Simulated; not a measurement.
# Ag2Y2Rb2S6, LDA: a self-consistent calculation at fixed positions

Program: an electronic-structure code (development build), plane waves with its own PAW datasets. The cell is a known structure type with other elements put in, then strained and with its atoms displaced. It was generated, and needn't be a real material.

## Input

Lengths are in Å, energies in eV and positions fractional. Keys for the starting density, mixing and convergence are left out.

```yaml
crystal:
  lattice:
    - [3.989616, 0.007689, -0.014677]
    - [1.981177, -7.028339, -0.048918]
    - [0.037627, -0.060127, -10.220839]
  atoms:
    - { symbol: Ag, position: [0.465701, 0.08669, 0.25035] }
    - { symbol: Ag, position: [0.534508, 0.910672, 0.746505] }
    - { symbol: "Y", position: [0.995071, 0.003675, 0.501524] }
    - { symbol: "Y", position: [0.995821, 0.00867, 0.001862] }
    - { symbol: Rb, position: [0.74243, 0.522491, 0.246605] }
    - { symbol: Rb, position: [0.266382, 0.476633, 0.750294] }
    - { symbol: S, position: [0.076517, 0.88065, 0.253294] }
    - { symbol: S, position: [0.942674, 0.12064, 0.746827] }
    - { symbol: S, position: [0.384537, 0.244416, 0.461187] }
    - { symbol: S, position: [0.63038, 0.747316, 0.959977] }
    - { symbol: S, position: [0.618758, 0.756603, 0.538658] }
    - { symbol: S, position: [0.37404, 0.247292, 0.037986] }
kpoints:
  mp_grid: { grid: [5, 3, 2], shift: [0.0, 0.5, 0.5] }
magnetization:
  spin_polarized: false
scf:
  occupations: { method: fermi_dirac }
  lower_state_search: "off"
hamiltonian:
  pseudopotentials: { kind: paw }
  xc: lda
basis:
  ecutwfc: 420
```

## Result

- Free energy: -33980.7160 eV per cell, -2831.7263 eV per atom (its zero depends on the PAW datasets)
- Energy extrapolated to zero smearing: -33980.5695 eV per cell
- Valence electrons: 114
- k-points at the start of the run: 15
- Spin: not polarised

Electrons near each atom are the smooth valence density's integral over a sphere (radii in Å: Ag 1.40, Y 1.40, Rb 1.40, S 1.32). The spheres may overlap, only waves up to 11 Å⁻¹ are summed, and the values aren't ionic charges.

| Atom | Electrons |
|---|---|
| Ag 1 | 18.28 |
| Ag 2 | 18.27 |
| Y 3 | 9.03 |
| Y 4 | 8.97 |
| Rb 5 | 7.46 |
| Rb 6 | 7.46 |
| S 7 | 5.39 |
| S 8 | 5.39 |
| S 9 | 5.34 |
| S 10 | 5.28 |
| S 11 | 5.34 |
| S 12 | 5.36 |

Long-wave Fourier components of the smooth valence density, as its integral over the cell times exp(-iG·r), in electrons:

| h k l | d, Å | Re | Im |
|---|---|---|---|
| 0 0 1 | 10.220 | -0.48 | 0.04 |
| 0 1 0 | 7.032 | 41.2 | -0.54 |
| 0 1 1 | 5.825 | -14.7 | -0.67 |
| 0 1 -1 | 5.761 | 12.6 | -0.21 |
| 0 0 2 | 5.110 | -22.2 | -1.12 |
| 0 1 2 | 4.157 | -5.47 | -1.41 |
| 0 1 -2 | 4.111 | -5.84 | -0.08 |
| 1 0 0 | 3.842 | -19.9 | 0.14 |
| 1 1 0 | 3.834 | -18.5 | -0.70 |
| 1 1 1 | 3.602 | 3.74 | -0.16 |
| 1 0 1 | 3.601 | -0.48 | -0.10 |
| 1 0 -1 | 3.592 | 1.50 | 0.13 |
| 1 1 -1 | 3.578 | -3.71 | -0.42 |
| 0 2 0 | 3.516 | 21.4 | -0.90 |

This state isn't known to be the ground state.
